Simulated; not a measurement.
# Mn2Sn2Ir2, a composed functional: a self-consistent calculation at fixed positions

Program: an electronic-structure code (development build), plane waves with its own PAW datasets. The cell is strained, with displaced atoms. It was generated, and needn't be a real material.

## Input

Lengths are in Å, energies in eV and positions fractional. Keys for the starting density, mixing and convergence are left out.

```yaml
crystal:
  lattice:
    - [-2.967006, 0.03984, 3.03687]
    - [3.09921, -0.013245, 3.169074]
    - [-0.053084, 5.92014, 0.026595]
  atoms:
    - { symbol: Mn, position: [0.984362, 0.008878, 0.016611] }
    - { symbol: Mn, position: [0.502746, 0.481404, 0.509179] }
    - { symbol: Sn, position: [0.029637, 0.498427, 0.240093] }
    - { symbol: Sn, position: [0.51963, 0.011116, 0.737296] }
    - { symbol: Ir, position: [0.997058, 0.007013, 0.495121] }
    - { symbol: Ir, position: [0.500103, 0.476079, 0.991552] }
kpoints:
  mp_grid: { grid: [4, 4, 3], shift: [0.0, 0.0, 0.5] }
magnetization:
  spin_polarized: false
scf:
  occupations: { method: fermi_dirac }
  lower_state_search: "off"
hamiltonian:
  pseudopotentials: { kind: paw }
  xc: { exchange: r2scan, correlation: pbe }
basis:
  ecutwfc: 500
```

## Result

- Free energy: -43770.6764 eV per cell, -7295.1127 eV per atom (its zero depends on the PAW datasets)
- Energy extrapolated to zero smearing: -43770.4593 eV per cell
- Valence electrons: 92
- k-points at the start of the run: 26
- Spin: not polarised

Electrons near each atom are the smooth valence density's integral over a sphere (radii in Å: Mn 1.40, Sn 1.40, Ir 1.40). The spheres may overlap, only waves up to 11 Å⁻¹ are summed, and the values aren't ionic charges.

| Atom | Electrons |
|---|---|
| Mn 1 | 14.36 |
| Mn 2 | 14.38 |
| Sn 3 | 12.73 |
| Sn 4 | 12.76 |
| Ir 5 | 16.03 |
| Ir 6 | 16.03 |

Long-wave Fourier components of the smooth valence density, as the integral over the cell of the density times exp(-iG·r), in electrons:

| h k l | d, Å | Re | Im |
|---|---|---|---|
| 0 0 1 | 5.919 | -0.28 | -0.31 |
| 0 1 0 | 4.431 | 0.17 | -5.59 |
| 1 0 0 | 4.244 | -0.16 | 1.02 |
| 0 1 -1 | 3.558 | -2.30 | -16.2 |
| 0 1 1 | 3.537 | -0.96 | 15.1 |
| 1 0 1 | 3.481 | -1.72 | -20.2 |
| 1 0 -1 | 3.418 | 3.77 | 21.0 |
| 1 1 0 | 3.101 | 25.0 | 5.93 |
| 1 -1 0 | 3.031 | 24.3 | 1.40 |
| 0 0 2 | 2.960 | 23.9 | -4.00 |
| 1 1 1 | 2.757 | -0.24 | 0.77 |
| 1 1 -1 | 2.736 | 0.27 | 1.22 |
| 1 -1 1 | 2.717 | 1.38 | 0.56 |
| 1 -1 -1 | 2.678 | -1.40 | 1.31 |

This state isn't known to be the ground state. Spin polarisation was switched off, and a magnetic state may lie much lower.
